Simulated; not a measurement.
# K2Sn2As2, a composed functional: a self-consistent calculation at fixed positions

Program: an electronic-structure code (development build), plane waves with its own PAW datasets. The cell matches entry 1008518 of the Crystallography Open Database, at 0.965 times its volume per atom.

## Input

Lengths are in Å, energies in eV and positions fractional. Keys for the starting density, mixing and convergence are left out.

```yaml
crystal:
  lattice:
    - [4.05376337, 0.0, 0.0]
    - [-2.02688169, 3.51066581, 0.0]
    - [0.0, 0.0, 12.66529288]
  atoms:
    - { symbol: K, position: [0.3333, 0.6667, 0.0] }
    - { symbol: K, position: [0.6666, 0.3333, 0.5] }
    - { symbol: Sn, position: [0.0, 0.0, 0.2823] }
    - { symbol: Sn, position: [0.0, 0.0, 0.7823] }
    - { symbol: As, position: [0.3333, 0.6667, 0.6795] }
    - { symbol: As, position: [0.6666, 0.3333, 0.1795] }
kpoints:
  mp_grid: { grid: [5, 5, 2], shift: [0.0, 0.0, 0.0] }
magnetization:
  spin_polarized: false
scf:
  occupations: { method: fermi_dirac, width: 0.0738 }
  lower_state_search: "off"
hamiltonian:
  pseudopotentials: { kind: paw }
  xc: { exchange: { slater: 0.58, b88: 0.42 }, correlation: lda }
basis:
  ecutwfc: 420
```

## Result

- Free energy: -24652.6447 eV per cell, -4108.7741 eV per atom (its zero depends on the PAW datasets)
- Energy extrapolated to zero smearing: -24652.6443 eV per cell
- Valence electrons: 76
- k-points at the start of the run: 18
- Spin: not polarised

Electrons near each atom are the smooth valence density's integral over a sphere (radii in Å: K 1.40, Sn 1.40, As 1.40). The spheres may overlap, only waves up to 11 Å⁻¹ are summed, and the values aren't ionic charges.

| Atom | Electrons |
|---|---|
| K 1 | 7.86 |
| K 2 | 7.86 |
| Sn 3 | 12.30 |
| Sn 4 | 12.30 |
| As 5 | 14.14 |
| As 6 | 14.14 |

Long-wave Fourier components of the smooth valence density, as its integral over the cell times exp(-iG·r), in electrons:

| h k l | d, Å | Re | Im |
|---|---|---|---|
| 0 0 2 | 6.333 | -24.3 | -11.5 |
| 0 1 0 | 3.511 | 1.71 | 0.00 |
| 1 0 0 | 3.511 | 1.70 | -0.01 |
| 1 -1 0 | 3.511 | 1.70 | -0.01 |
| 0 1 1 | 3.383 | -17.1 | 1.53 |
| 0 1 -1 | 3.383 | 17.1 | 1.53 |
| 1 0 1 | 3.383 | 17.1 | -1.53 |
| 1 0 -1 | 3.383 | -17.1 | -1.54 |
| 1 -1 1 | 3.383 | -17.1 | 1.53 |
| 1 -1 -1 | 3.383 | 17.1 | 1.54 |
| 0 0 4 | 3.166 | 17.8 | 7.99 |
| 0 1 2 | 3.070 | -13.9 | 14.7 |
| 0 1 -2 | 3.070 | -13.9 | -14.7 |
| 1 0 2 | 3.070 | -13.9 | 14.7 |

This state isn't known to be the ground state.
